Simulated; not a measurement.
# As8Ge2, a composed functional: a self-consistent calculation at fixed positions

Program: an electronic-structure code (development build), plane waves with its own PAW datasets. The cell is a known structure type with other elements put in, then strained and with its atoms displaced. It was generated, and needn't be a real material.

## Input

Lengths are in Å, energies in eV and positions fractional. Keys for the starting density, mixing and convergence are left out.

```yaml
crystal:
  lattice:
    - [3.279555, 0.01121, -5.64213]
    - [-0.006283, 6.337605, -0.01623]
    - [3.270559, -0.01775, 5.636229]
  atoms:
    - { symbol: As, position: [0.691818, 0.434921, 0.380385] }
    - { symbol: As, position: [0.816013, 0.866319, 0.638458] }
    - { symbol: As, position: [0.342785, 0.609826, 0.641686] }
    - { symbol: As, position: [0.143288, 0.076542, 0.368662] }
    - { symbol: Ge, position: [0.97049, 0.026244, 0.972792] }
    - { symbol: Ge, position: [0.487341, 0.521083, 0.978889] }
    - { symbol: As, position: [0.139488, 0.312729, 0.887907] }
    - { symbol: As, position: [0.329391, 0.822819, 0.095718] }
    - { symbol: As, position: [0.828529, 0.723889, 0.067173] }
    - { symbol: As, position: [0.630107, 0.207156, 0.952661] }
kpoints:
  mp_grid: { grid: [3, 3, 3], shift: [0.0, 0.0, 0.5] }
magnetization:
  spin_polarized: false
scf:
  occupations: { method: fermi_dirac, width: 0.1296 }
  lower_state_search: "off"
hamiltonian:
  pseudopotentials: { kind: paw }
  xc: { exchange: { rpbe: 0.79, slater: 0.21 }, correlation: vwn5 }
basis:
  ecutwfc: 420
```

## Result

- Free energy: -47593.7488 eV per cell, -4759.3749 eV per atom (its zero depends on the PAW datasets)
- Energy extrapolated to zero smearing: -47593.5594 eV per cell
- Valence electrons: 148
- k-points at the start of the run: 14
- Spin: not polarised

Electrons near each atom are the smooth valence density's integral over a sphere (radii in Å: As 1.40, Ge 1.40). The spheres may overlap, only waves up to 11 Å⁻¹ are summed, and the values aren't ionic charges.

| Atom | Electrons |
|---|---|
| As 1 | 13.80 |
| As 2 | 13.98 |
| As 3 | 14.21 |
| As 4 | 13.83 |
| Ge 5 | 13.90 |
| Ge 6 | 14.15 |
| As 7 | 14.00 |
| As 8 | 13.90 |
| As 9 | 14.02 |
| As 10 | 14.06 |

Long-wave Fourier components of the smooth valence density, as its integral over the cell times exp(-iG·r), in electrons:

| h k l | d, Å | Re | Im |
|---|---|---|---|
| 0 1 0 | 6.338 | 0.27 | 6.54 |
| 1 0 0 | 5.668 | 0.71 | 3.79 |
| 0 0 1 | 5.660 | 34.5 | 4.90 |
| 1 0 -1 | 5.639 | -4.74 | 1.05 |
| 0 1 -1 | 4.231 | 2.00 | 1.68 |
| 1 1 0 | 4.227 | 30.1 | -5.42 |
| 1 1 -1 | 4.224 | 33.4 | 10.8 |
| 1 -1 0 | 4.223 | 34.6 | 3.29 |
| 0 1 1 | 4.213 | 4.96 | -8.70 |
| 1 -1 -1 | 4.202 | 33.4 | -1.88 |
| 1 0 1 | 3.275 | -0.84 | 0.73 |
| 2 0 -1 | 3.263 | 29.9 | -2.05 |
| 1 0 -2 | 3.258 | -4.96 | 1.92 |
| 0 2 0 | 3.169 | 0.63 | 0.24 |

This state isn't known to be the ground state.
